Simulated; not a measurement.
# La3Br3In, PBE: a self-consistent calculation at fixed positions

Program: an electronic-structure code (development build), plane waves with its own PAW datasets. The cell is a known structure type with other elements put in, then strained and with its atoms displaced. It was generated, and needn't be a real material.

## Input

Lengths are in Å, energies in eV and positions fractional. Keys for the starting density, mixing and convergence are left out.

```yaml
crystal:
  lattice:
    - [6.326846, -0.006537, -0.003756]
    - [-0.006537, 6.303531, -0.012454]
    - [-0.003756, -0.012454, 6.331433]
  atoms:
    - { symbol: La, position: [0.536709, 0.474411, 0.993033] }
    - { symbol: La, position: [0.982728, 0.503171, 0.459655] }
    - { symbol: La, position: [0.515572, 0.951725, 0.430796] }
    - { symbol: Br, position: [0.462486, 0.948739, 0.031545] }
    - { symbol: Br, position: [0.993527, 0.50915, 0.01264] }
    - { symbol: Br, position: [0.98501, 0.985023, 0.523497] }
    - { symbol: In, position: [0.469681, 0.462757, 0.508716] }
kpoints:
  mp_grid: { grid: [3, 3, 3], shift: [0.0, 0.5, 0.0] }
magnetization:
  spin_polarized: false
scf:
  occupations: { method: fermi_dirac }
  lower_state_search: "off"
hamiltonian:
  pseudopotentials: { kind: paw }
  xc: pbe
basis:
  ecutwfc: 420
```

## Result

- Free energy: -32705.6869 eV per cell, -4672.2410 eV per atom (its zero depends on the PAW datasets)
- Energy extrapolated to zero smearing: -32705.6330 eV per cell
- Valence electrons: 67
- k-points at the start of the run: 14
- Spin: not polarised

Electrons near each atom are the smooth valence density's integral over a sphere (radii in Å: La 1.40, Br 1.40, In 1.40). The spheres may overlap, only waves up to 11 Å⁻¹ are summed, and the values aren't ionic charges.

| Atom | Electrons |
|---|---|
| La 1 | 8.20 |
| La 2 | 8.20 |
| La 3 | 8.29 |
| Br 4 | 6.23 |
| Br 5 | 6.15 |
| Br 6 | 6.10 |
| In 7 | 11.65 |

Long-wave Fourier components of the smooth valence density, as its integral over the cell times exp(-iG·r), in electrons:

| h k l | d, Å | Re | Im |
|---|---|---|---|
| 0 0 1 | 6.331 | -13.2 | -5.47 |
| 1 0 0 | 6.327 | -13.6 | 0.95 |
| 0 1 0 | 6.303 | -14.5 | 1.40 |
| 1 0 -1 | 4.478 | -1.50 | -0.84 |
| 0 1 -1 | 4.476 | -2.20 | 2.26 |
| 1 0 1 | 4.473 | -0.99 | 2.37 |
| 1 -1 0 | 4.470 | -0.97 | -1.32 |
| 1 1 0 | 4.461 | -1.21 | 0.17 |
| 0 1 1 | 4.458 | 0.40 | -0.92 |
| 1 -1 1 | 3.655 | -4.98 | 2.88 |
| 1 1 -1 | 3.653 | -2.44 | -11.1 |
| 1 -1 -1 | 3.648 | -6.67 | -8.72 |
| 1 1 1 | 3.640 | -5.05 | 0.47 |
| 0 0 2 | 3.166 | 27.6 | 2.38 |

This state isn't known to be the ground state.
